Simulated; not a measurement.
# La7B4C4, PBE: a self-consistent calculation at fixed positions

Program: an electronic-structure code (development build), plane waves with its own PAW datasets. The cell is a known structure type with other elements put in, then strained and with its atoms displaced. It was generated, and needn't be a real material.

## Input

Lengths are in Å, energies in eV and positions fractional. Keys for the starting density, mixing and convergence are left out.

```yaml
crystal:
  lattice:
    - [-0.000504, 3.799998, -9.3e-05]
    - [3.7267, -0.000494, -2.5e-05]
    - [1.863226, 1.900217, -19.055905]
  atoms:
    - { symbol: La, position: [0.612293, 0.627171, 0.704161] }
    - { symbol: La, position: [0.338641, 0.362348, 0.296343] }
    - { symbol: B, position: [0.591488, 0.53273, 0.878862] }
    - { symbol: B, position: [0.442378, 0.452538, 0.115565] }
    - { symbol: La, position: [0.198539, 0.23357, 0.566199] }
    - { symbol: La, position: [0.756625, 0.791014, 0.426006] }
    - { symbol: B, position: [0.47315, 0.056388, 0.941193] }
    - { symbol: B, position: [0.455642, 0.991254, 0.063997] }
    - { symbol: C, position: [0.199686, 0.190194, 0.701021] }
    - { symbol: C, position: [0.839992, 0.865401, 0.290699] }
    - { symbol: La, position: [0.126271, 0.051457, 0.837607] }
    - { symbol: La, position: [0.883392, 0.88785, 0.171884] }
    - { symbol: La, position: [0.976294, 0.551799, 0.993793] }
    - { symbol: C, position: [0.740722, 0.771896, 0.560535] }
    - { symbol: C, position: [0.297741, 0.258473, 0.42276] }
kpoints:
  mp_grid: { grid: [5, 5, 1], shift: [0.5, 0.0, 0.5] }
magnetization:
  spin_polarized: false
scf:
  occupations: { method: fermi_dirac }
  lower_state_search: "off"
hamiltonian:
  pseudopotentials: { kind: paw }
  xc: pbe
basis:
  ecutwfc: 420
```

## Result

- Free energy: -45373.8682 eV per cell, -3024.9245 eV per atom (its zero depends on the PAW datasets)
- Energy extrapolated to zero smearing: -45373.6804 eV per cell
- Valence electrons: 105
- k-points at the start of the run: 13
- Spin: not polarised

Electrons near each atom are the smooth valence density's integral over a sphere (radii in Å: La 1.40, B 1.15, C 1.06). The spheres may overlap, only waves up to 11 Å⁻¹ are summed, and the values aren't ionic charges.

| Atom | Electrons |
|---|---|
| La 1 | 8.42 |
| La 2 | 8.43 |
| B 3 | 2.58 |
| B 4 | 2.54 |
| La 5 | 8.37 |
| La 6 | 8.41 |
| B 7 | 2.60 |
| B 8 | 2.50 |
| C 9 | 3.66 |
| C 10 | 3.70 |
| La 11 | 8.43 |
| La 12 | 8.48 |
| La 13 | 8.33 |
| C 14 | 3.56 |
| C 15 | 3.61 |

Long-wave Fourier components of the smooth valence density, as its integral over the cell times exp(-iG·r), in electrons:

| h k l | d, Å | Re | Im |
|---|---|---|---|
| 0 0 1 | 19.056 | -3.72 | -0.82 |
| 0 0 2 | 9.528 | -1.08 | 2.11 |
| 0 0 3 | 6.352 | 2.75 | 2.03 |
| 0 0 4 | 4.764 | 0.48 | 1.44 |
| 0 0 5 | 3.811 | -0.60 | 1.09 |
| 1 0 1 | 3.781 | 9.30 | -0.80 |
| 1 0 0 | 3.781 | 3.09 | -0.93 |
| 0 1 1 | 3.709 | 2.71 | 1.44 |
| 0 1 0 | 3.709 | 2.05 | 1.86 |
| 1 0 2 | 3.641 | 5.52 | 1.14 |
| 1 0 -1 | 3.641 | -0.58 | 1.09 |
| 0 1 2 | 3.576 | -0.61 | 1.81 |
| 0 1 -1 | 3.576 | -3.86 | 3.23 |
| 1 0 3 | 3.401 | -1.07 | 3.61 |

This state isn't known to be the ground state.
